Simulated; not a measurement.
# Ir6Hf2B7, r2SCAN: a self-consistent calculation at fixed positions

Program: an electronic-structure code (development build), plane waves with its own PAW datasets. The cell is a crystal's, with a point defect. It was generated, and needn't be a real material.

## Input

Lengths are in Å, energies in eV and positions fractional. Keys for the starting density, mixing and convergence are left out.

```yaml
crystal:
  lattice:
    - [7.688702, 0.174544, 0.028105]
    - [-3.693192, 6.44469, 0.172217]
    - [0.012984, 0.099365, 3.504345]
  atoms:
    - { symbol: Ir, position: [0.088446, 0.338029, 0.238035] }
    - { symbol: Ir, position: [0.736238, 0.076391, 0.772988] }
    - { symbol: Ir, position: [0.686282, 0.747602, 0.232285] }
    - { symbol: Ir, position: [0.931959, 0.675932, 0.770526] }
    - { symbol: Ir, position: [0.251196, 0.925606, 0.23764] }
    - { symbol: Ir, position: [0.320826, 0.255654, 0.760351] }
    - { symbol: Hf, position: [0.321571, 0.661754, 0.763396] }
    - { symbol: Hf, position: [0.676317, 0.335829, 0.236036] }
    - { symbol: B, position: [0.999089, 0.990878, 0.003757] }
    - { symbol: B, position: [0.395067, 0.432431, 0.251922] }
    - { symbol: B, position: [0.96364, 0.396265, 0.728815] }
    - { symbol: B, position: [0.542657, 0.948091, 0.244578] }
    - { symbol: B, position: [0.611866, 0.562336, 0.747548] }
    - { symbol: B, position: [0.03813, 0.602596, 0.260003] }
    - { symbol: B, position: [0.44705, 0.05044, 0.749765] }
kpoints:
  mp_grid: { grid: [3, 3, 5], shift: [0.5, 0.0, 0.5] }
magnetization:
  spin_polarized: false
scf:
  occupations: { method: fermi_dirac }
  lower_state_search: "off"
hamiltonian:
  pseudopotentials: { kind: paw }
  xc: r2scan
basis:
  ecutwfc: 500
```

## Result

- Free energy: -104261.9632 eV per cell, -6950.7975 eV per atom (its zero depends on the PAW datasets)
- Energy extrapolated to zero smearing: -104261.9215 eV per cell
- Valence electrons: 175
- k-points at the start of the run: 23
- Spin: not polarised

Electrons near each atom are the smooth valence density's integral over a sphere (radii in Å: Ir 1.40, Hf 1.40, B 1.15). The spheres may overlap, only waves up to 11 Å⁻¹ are summed, and the values aren't ionic charges.

| Atom | Electrons |
|---|---|
| Ir 1 | 16.48 |
| Ir 2 | 16.40 |
| Ir 3 | 16.37 |
| Ir 4 | 16.49 |
| Ir 5 | 16.42 |
| Ir 6 | 16.45 |
| Hf 7 | 24.10 |
| Hf 8 | 24.09 |
| B 9 | 2.59 |
| B 10 | 3.23 |
| B 11 | 3.24 |
| B 12 | 3.16 |
| B 13 | 3.12 |
| B 14 | 3.32 |
| B 15 | 3.20 |

Long-wave Fourier components of the smooth valence density, as its integral over the cell times exp(-iG·r), in electrons:

| h k l | d, Å | Re | Im |
|---|---|---|---|
| 1 0 0 | 6.755 | -9.33 | -1.72 |
| 0 1 0 | 6.519 | -14.4 | 0.37 |
| 1 -1 0 | 6.491 | -14.4 | -1.37 |
| 1 1 0 | 3.859 | 5.02 | 3.83 |
| 2 -1 0 | 3.841 | 10.8 | -1.60 |
| 1 -2 0 | 3.711 | 5.31 | -1.97 |
| 0 0 1 | 3.500 | 11.5 | -0.14 |
| 2 0 0 | 3.377 | -39.7 | -2.87 |
| 0 2 0 | 3.260 | -30.0 | 1.29 |
| 2 -2 0 | 3.245 | -25.3 | -0.81 |
| 0 1 1 | 3.159 | -15.6 | 1.02 |
| 1 0 1 | 3.152 | 19.6 | 0.91 |
| 1 -1 -1 | 3.112 | 18.1 | 1.25 |
| 1 0 -1 | 3.065 | -17.9 | 1.74 |

This state isn't known to be the ground state.
